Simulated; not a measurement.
# Li2Tm2O6, PBE +U: a self-consistent calculation at fixed positions

Program: an electronic-structure code (development build), plane waves with its own PAW datasets. The cell is a known structure type with other elements put in, at an estimated volume. It was generated, and needn't be a real material.

## Input

Lengths are in Å, energies in eV and positions fractional. Keys for the starting density, mixing and convergence are left out.

```yaml
crystal:
  lattice:
    - [2.78698722, 4.8272022, 0.0]
    - [-2.78698722, 4.8272022, 0.0]
    - [0.0, -3.21813144, 4.90679836]
  atoms:
    - { symbol: Li, position: [0.2885, 0.2885, 0.8655], spin: 0.0 }
    - { symbol: Li, position: [0.7885, 0.7885, 0.3655], spin: 0.0 }
    - { symbol: Tm, position: [0.0127, 0.0127, 0.0381], spin: 2.0 }
    - { symbol: Tm, position: [0.5127, 0.5127, 0.5381], spin: 2.0 }
    - { symbol: O, position: [0.1406, 0.3621, 0.2499], spin: 0.0 }
    - { symbol: O, position: [0.7472, 0.1406, 0.2499], spin: 0.0 }
    - { symbol: O, position: [0.3621, 0.7472, 0.2499], spin: 0.0 }
    - { symbol: O, position: [0.2472, 0.8621, 0.7499], spin: 0.0 }
    - { symbol: O, position: [0.8621, 0.6406, 0.7499], spin: 0.0 }
    - { symbol: O, position: [0.6406, 0.2472, 0.7499], spin: 0.0 }
kpoints:
  mp_grid: { grid: [4, 4, 4], shift: [0.0, 0.0, 0.0] }
magnetization:
  spin_polarized: true
scf:
  occupations: { method: fermi_dirac, width: 0.0333 }
hamiltonian:
  pseudopotentials: { kind: paw }
  xc: pbe
  hubbard:
    projectors: all-electron-ortho-atomic
    sites: [{ species: Tm, l: f, u_eff: 2.98 }]
basis:
  ecutwfc: 420
```

## Result

- Free energy: -29637.6014 eV per cell, -2963.7601 eV per atom (its zero depends on the PAW datasets)
- Energy extrapolated to zero smearing: -29637.5928 eV per cell
- Valence electrons: 88
- k-points at the start of the run: 36 (the crystal's symmetry wasn't imposed)
- Spin: collinear
- Total spin moment of the cell: about 8.0 μB

Electrons near each atom are the smooth valence density's integral over a sphere (radii in Å: Li 1.40, Tm 1.40, O 0.95). The spheres may overlap, only waves up to 11 Å⁻¹ are summed, and the values aren't ionic charges. The spin moments are the program's own, from other spheres that don't overlap.

| Atom | Electrons | Spin moment, μB |
|---|---|---|
| Li 1 | 2.59 | 0.00 |
| Li 2 | 2.59 | 0.00 |
| Tm 3 | 21.38 | 2.13 |
| Tm 4 | 21.38 | 2.13 |
| O 5 | 5.58 | 0.56 |
| O 6 | 5.58 | 0.56 |
| O 7 | 5.58 | 0.56 |
| O 8 | 5.58 | 0.56 |
| O 9 | 5.58 | 0.56 |
| O 10 | 5.58 | 0.56 |

Long-wave Fourier components of the smooth valence density, as its integral over the cell times exp(-iG·r), in electrons:

| h k l | d, Å | Re | Im |
|---|---|---|---|
| 1 1 0 | 4.037 | 37.3 | -3.41 |
| 0 1 -1 | 4.037 | 37.3 | 3.41 |
| 1 0 -1 | 4.037 | 37.3 | 3.41 |
| 0 1 1 | 2.927 | 26.5 | -12.4 |
| 1 0 1 | 2.927 | 26.5 | -12.4 |
| 1 1 -2 | 2.927 | 26.5 | 12.4 |
| 1 -1 0 | 2.787 | 21.7 | 0.00 |
| 1 2 -1 | 2.787 | 21.7 | 0.00 |
| 2 1 -1 | 2.787 | 21.7 | 0.00 |
| 0 0 2 | 2.453 | 1.04 | -9.29 |
| 1 2 0 | 2.423 | 17.1 | 0.00 |
| 2 1 0 | 2.423 | -17.1 | 0.00 |
| 1 -1 1 | 2.423 | 17.1 | 0.00 |
| 1 -1 -1 | 2.423 | -17.1 | 0.00 |

A later search on this cell and these settings reached a lower state, so the state above isn't the ground state. An open f shell has many self-consistent states, and a run often ends in a higher one.
